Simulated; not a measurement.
# YBaTi2O5, PBE: a self-consistent calculation at fixed positions

Program: an electronic-structure code (development build), plane waves with its own PAW datasets. The cell is a known structure type with other elements put in, at an estimated volume. It was generated, and needn't be a real material.

## Input

Lengths are in Å, energies in eV and positions fractional. Keys for the starting density, mixing and convergence are left out.

```yaml
crystal:
  lattice:
    - [4.02117685, 0.0, 0.0]
    - [0.0, 4.00620388, 0.0]
    - [0.0, 0.0, 7.74026119]
  atoms:
    - { symbol: "Y", position: [0.0, 0.0, 0.5] }
    - { symbol: Ba, position: [0.0, 0.0, 0.0] }
    - { symbol: Ti, position: [0.5, 0.5, 0.26414], spin: 1.0 }
    - { symbol: Ti, position: [0.5, 0.5, 0.73586], spin: 1.0 }
    - { symbol: O, position: [0.5, 0.5, 0.0] }
    - { symbol: O, position: [0.5, 0.0, 0.314] }
    - { symbol: O, position: [0.5, 0.0, 0.686] }
    - { symbol: O, position: [0.0, 0.5, 0.3125] }
    - { symbol: O, position: [0.0, 0.5, 0.6875] }
kpoints:
  mp_grid: { grid: [5, 5, 3], shift: [0.5, 0.0, 0.5] }
magnetization:
  spin_polarized: true
  magnetic_field: -3.67
scf:
  occupations: { method: gaussian, width: 0.0474 }
hamiltonian:
  pseudopotentials: { kind: paw }
  xc: pbe
basis:
  ecutwfc: 420
```

## Result

- Free energy: -17648.2617 eV per cell, -1960.9180 eV per atom (its zero depends on the PAW datasets)
- Energy extrapolated to zero smearing: -17648.2599 eV per cell
- Valence electrons: 75
- k-points at the start of the run: 18
- Spin: collinear
- Total spin moment of the cell: about -1.9 μB

Electrons near each atom are the smooth valence density's integral over a sphere (radii in Å: Y 1.40, Ba 1.40, Ti 1.40, O 0.95). The spheres may overlap, only waves up to 11 Å⁻¹ are summed, and the values aren't ionic charges. The spin moments are the program's own, from other spheres that don't overlap.

| Atom | Electrons | Spin moment, μB |
|---|---|---|
| Y 1 | 8.84 | -0.01 |
| Ba 2 | 7.39 | -0.03 |
| Ti 3 | 11.42 | -0.55 |
| Ti 4 | 11.42 | -0.55 |
| O 5 | 5.67 | 0.03 |
| O 6 | 5.70 | 0.00 |
| O 7 | 5.70 | 0.00 |
| O 8 | 5.69 | 0.00 |
| O 9 | 5.69 | 0.00 |

Long-wave Fourier components of the smooth valence density, as its integral over the cell times exp(-iG·r), in electrons:

| h k l | d, Å | Re | Im |
|---|---|---|---|
| 0 0 1 | 7.740 | -6.46 | 0.00 |
| 1 0 0 | 4.021 | -10.7 | 0.00 |
| 0 1 0 | 4.006 | -10.7 | 0.00 |
| 0 0 2 | 3.870 | -14.3 | 0.00 |
| 1 0 1 | 3.568 | -5.12 | 0.00 |
| 1 0 -1 | 3.568 | -5.12 | 0.00 |
| 0 1 1 | 3.558 | -5.29 | 0.00 |
| 0 1 -1 | 3.558 | -5.29 | 0.00 |
| 1 1 0 | 2.838 | 8.85 | 0.00 |
| 1 -1 0 | 2.838 | 8.85 | 0.00 |
| 1 0 2 | 2.788 | 16.9 | 0.00 |
| 1 0 -2 | 2.788 | 16.9 | 0.00 |
| 0 1 2 | 2.784 | 17.0 | 0.00 |
| 0 1 -2 | 2.784 | 17.0 | 0.00 |

This state isn't known to be the ground state.
